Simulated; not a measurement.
# IO2, a composed functional: a self-consistent calculation at fixed positions

Program: an electronic-structure code (development build), plane waves with its own PAW datasets. The system is an isolated atom, molecule or cluster in a periodic box.

## Input

Lengths are in Å, energies in eV and positions fractional. Keys for the starting density, mixing and convergence are left out.

```yaml
crystal:
  lattice:
    - [10.87775, 0.0, 0.0]
    - [0.0, 10.87775, 0.0]
    - [0.0, 0.0, 10.87775]
  atoms:
    - { symbol: I, position: [0.5, 0.5, 0.5] }
    - { symbol: O, position: [0.5, 0.5, 0.674926228] }
    - { symbol: O, position: [0.5, 0.5, 0.325073772] }
kpoints:
  mp_grid: { grid: [1, 1, 1], shift: [0.0, 0.0, 0.0] }
magnetization:
  spin_polarized: true
scf:
  occupations: { method: fermi_dirac }
hamiltonian:
  pseudopotentials: { kind: paw }
  xc: { exchange: r2scan, correlation: pbe }
basis:
  ecutwfc: 500
```

## Result

- Free energy: -8656.5330 eV per cell, -2885.5110 eV per atom (its zero depends on the PAW datasets)
- Energy extrapolated to zero smearing: -8656.5318 eV per cell
- Valence electrons: 29
- k-points at the start of the run: 1
- Spin: collinear
- Total spin moment of the cell: about 3.0 μB

Electrons near each atom are the smooth valence density's integral over a sphere (radii in Å: I 1.40, O 0.95). The spheres may overlap, only waves up to 11 Å⁻¹ are summed, and the values aren't ionic charges. The spin moments are the program's own, from other spheres that don't overlap.

| Atom | Electrons | Spin moment, μB |
|---|---|---|
| I 1 | 15.34 | 0.18 |
| O 2 | 5.47 | 0.95 |
| O 3 | 5.47 | 0.95 |

Long-wave Fourier components of the smooth valence density, as its integral over the cell times exp(-iG·r), in electrons:

| h k l | d, Å | Re | Im |
|---|---|---|---|
| 0 0 1 | 10.878 | -21.3 | 0.00 |
| 0 1 0 | 10.878 | -27.9 | 0.00 |
| 1 0 0 | 10.878 | -27.9 | 0.00 |
| 0 1 1 | 7.692 | 20.4 | 0.00 |
| 0 1 -1 | 7.692 | 20.4 | 0.00 |
| 1 0 1 | 7.692 | 20.4 | 0.00 |
| 1 0 -1 | 7.692 | 20.4 | 0.00 |
| 1 1 0 | 7.692 | 26.9 | 0.00 |
| 1 -1 0 | 7.692 | 26.9 | 0.00 |
| 1 1 1 | 6.280 | -19.7 | 0.00 |
| 1 1 -1 | 6.280 | -19.7 | 0.00 |
| 1 -1 1 | 6.280 | -19.7 | 0.00 |
| 1 -1 -1 | 6.280 | -19.7 | 0.00 |
| 0 0 2 | 5.439 | 7.25 | 0.00 |

This state isn't known to be the ground state.
